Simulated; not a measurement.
# Ge2W, PBE with spin-orbit coupling: a self-consistent calculation at fixed positions

Program: an electronic-structure code (development build), plane waves with its own PAW datasets. The cell matches entry 1533014 of the Crystallography Open Database, at 0.981 times its volume per atom.

## Input

Lengths are in Å, energies in eV and positions fractional. Keys for the starting density, mixing and convergence are left out.

```yaml
crystal:
  lattice:
    - [0.0, 3.298776, 0.0]
    - [3.298776, 0.0, 0.0]
    - [1.649388, 1.649388, -4.069815]
  atoms:
    - { symbol: Ge, position: [0.3333, 0.3333, 0.3334] }
    - { symbol: Ge, position: [0.6667, 0.6667, 0.6666] }
    - { symbol: W, position: [0.0, 0.0, 0.0] }
kpoints:
  mp_grid: { grid: [6, 6, 5], shift: [0.0, 0.0, 0.5] }
magnetization:
  noncollinear: true
  spin_orbit: true
scf:
  occupations: { method: fermi_dirac }
hamiltonian:
  pseudopotentials: { kind: paw_fr }
  xc: pbe
basis:
  ecutwfc: 420
```

## Result

- Free energy: -18999.3230 eV per cell, -6333.1077 eV per atom (its zero depends on the PAW datasets)
- Energy extrapolated to zero smearing: -18999.3084 eV per cell
- Valence electrons: 42
- k-points at the start of the run: 55
- Spin: spinor wavefunctions, with every site's spin moment under 0.01 μB

Electrons near each atom are the smooth valence density's integral over a sphere (radii in Å: Ge 1.40, W 1.40). The spheres may overlap, only waves up to 11 Å⁻¹ are summed, and the values aren't ionic charges.

| Atom | Electrons |
|---|---|
| Ge 1 | 13.39 |
| Ge 2 | 13.39 |
| W 3 | 12.57 |

Long-wave Fourier components of the smooth valence density, as its integral over the cell times exp(-iG·r), in electrons:

| h k l | d, Å | Re | Im |
|---|---|---|---|
| 0 0 1 | 4.070 | -1.49 | 0.00 |
| 0 1 0 | 3.057 | -2.25 | 0.00 |
| 0 1 1 | 3.057 | -2.25 | 0.00 |
| 1 0 0 | 3.057 | -2.25 | 0.00 |
| 1 0 1 | 3.057 | -2.25 | 0.00 |
| 1 1 1 | 2.333 | 21.6 | 0.00 |
| 1 -1 0 | 2.333 | 21.6 | 0.00 |
| 0 1 2 | 2.095 | 19.3 | 0.00 |
| 0 1 -1 | 2.095 | 19.3 | 0.00 |
| 1 0 2 | 2.095 | 19.3 | 0.00 |
| 1 0 -1 | 2.095 | 19.3 | 0.00 |
| 0 0 2 | 2.035 | -3.50 | 0.00 |
| 1 1 0 | 2.024 | -3.41 | 0.00 |
| 1 1 2 | 2.024 | -3.41 | 0.00 |

This state isn't known to be the ground state.
